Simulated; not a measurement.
# H2HfVPbO3, r2SCAN: a self-consistent calculation at fixed positions

Program: an electronic-structure code (development build), plane waves with its own PAW datasets. The cell is a stack of two films. It was generated, and needn't be a real material.

## Input

Lengths are in Å, energies in eV and positions fractional. Keys for the starting density, mixing and convergence are left out.

```yaml
crystal:
  lattice:
    - [3.645831, 0.024269, -0.003715]
    - [-0.721078, 3.435425, 0.0038]
    - [-0.008998, 0.007733, 8.822819]
  atoms:
    - { symbol: H, position: [0.231302, 0.683977, 0.061709] }
    - { symbol: H, position: [0.541303, 0.409688, 0.189911] }
    - { symbol: Hf, position: [0.882258, 0.062839, 0.124517] }
    - { symbol: V, position: [0.259645, 0.940303, 0.842312] }
    - { symbol: Pb, position: [0.773021, 0.415473, 0.554649] }
    - { symbol: O, position: [0.773548, 0.92121, 0.771697] }
    - { symbol: O, position: [0.255072, 0.43546, 0.762169] }
    - { symbol: O, position: [0.251594, 0.919579, 0.412373] }
kpoints:
  mp_grid: { grid: [5, 5, 2], shift: [0.0, 0.0, 0.5] }
magnetization:
  spin_polarized: true
scf:
  occupations: { method: cold, width: 0.0456 }
hamiltonian:
  pseudopotentials: { kind: paw }
  xc: r2scan
basis:
  ecutwfc: 500
```

## Result

- Free energy: -32306.4926 eV per cell, -4038.3116 eV per atom (its zero depends on the PAW datasets)
- Energy extrapolated to zero smearing: -32306.4928 eV per cell
- Valence electrons: 73
- k-points at the start of the run: 25
- Spin: collinear
- Total spin moment of the cell: about 1.0 μB

Electrons near each atom are the smooth valence density's integral over a sphere (radii in Å: H 0.66, Hf 1.40, V 1.40, Pb 1.40, O 0.95). The spheres may overlap, only waves up to 11 Å⁻¹ are summed, and the values aren't ionic charges. The spin moments are the program's own, from other spheres that don't overlap.

| Atom | Electrons | Spin moment, μB |
|---|---|---|
| H 1 | 0.64 | 0.00 |
| H 2 | 0.65 | 0.00 |
| Hf 3 | 23.60 | 0.03 |
| V 4 | 12.96 | 0.69 |
| Pb 5 | 11.79 | 0.00 |
| O 6 | 5.72 | 0.00 |
| O 7 | 5.75 | -0.08 |
| O 8 | 5.43 | -0.05 |

Long-wave Fourier components of the smooth valence density, as its integral over the cell times exp(-iG·r), in electrons:

| h k l | d, Å | Re | Im |
|---|---|---|---|
| 0 0 1 | 8.823 | 9.42 | 4.45 |
| 0 0 2 | 4.411 | -3.98 | -12.1 |
| 1 0 0 | 3.573 | 14.6 | 6.66 |
| 0 1 0 | 3.440 | 21.4 | -5.21 |
| 1 0 -1 | 3.314 | -2.51 | 8.34 |
| 1 0 1 | 3.310 | 18.9 | -8.24 |
| 0 1 1 | 3.207 | 13.5 | -9.76 |
| 0 1 -1 | 3.203 | 24.3 | 8.24 |
| 0 0 3 | 2.941 | -26.4 | -17.9 |
| 1 0 -2 | 2.779 | -24.4 | 18.6 |
| 1 0 2 | 2.774 | 26.7 | -6.79 |
| 1 -1 0 | 2.769 | 1.46 | 5.43 |
| 0 1 2 | 2.715 | -17.8 | -3.00 |
| 0 1 -2 | 2.710 | 7.97 | -2.03 |

This state isn't known to be the ground state.
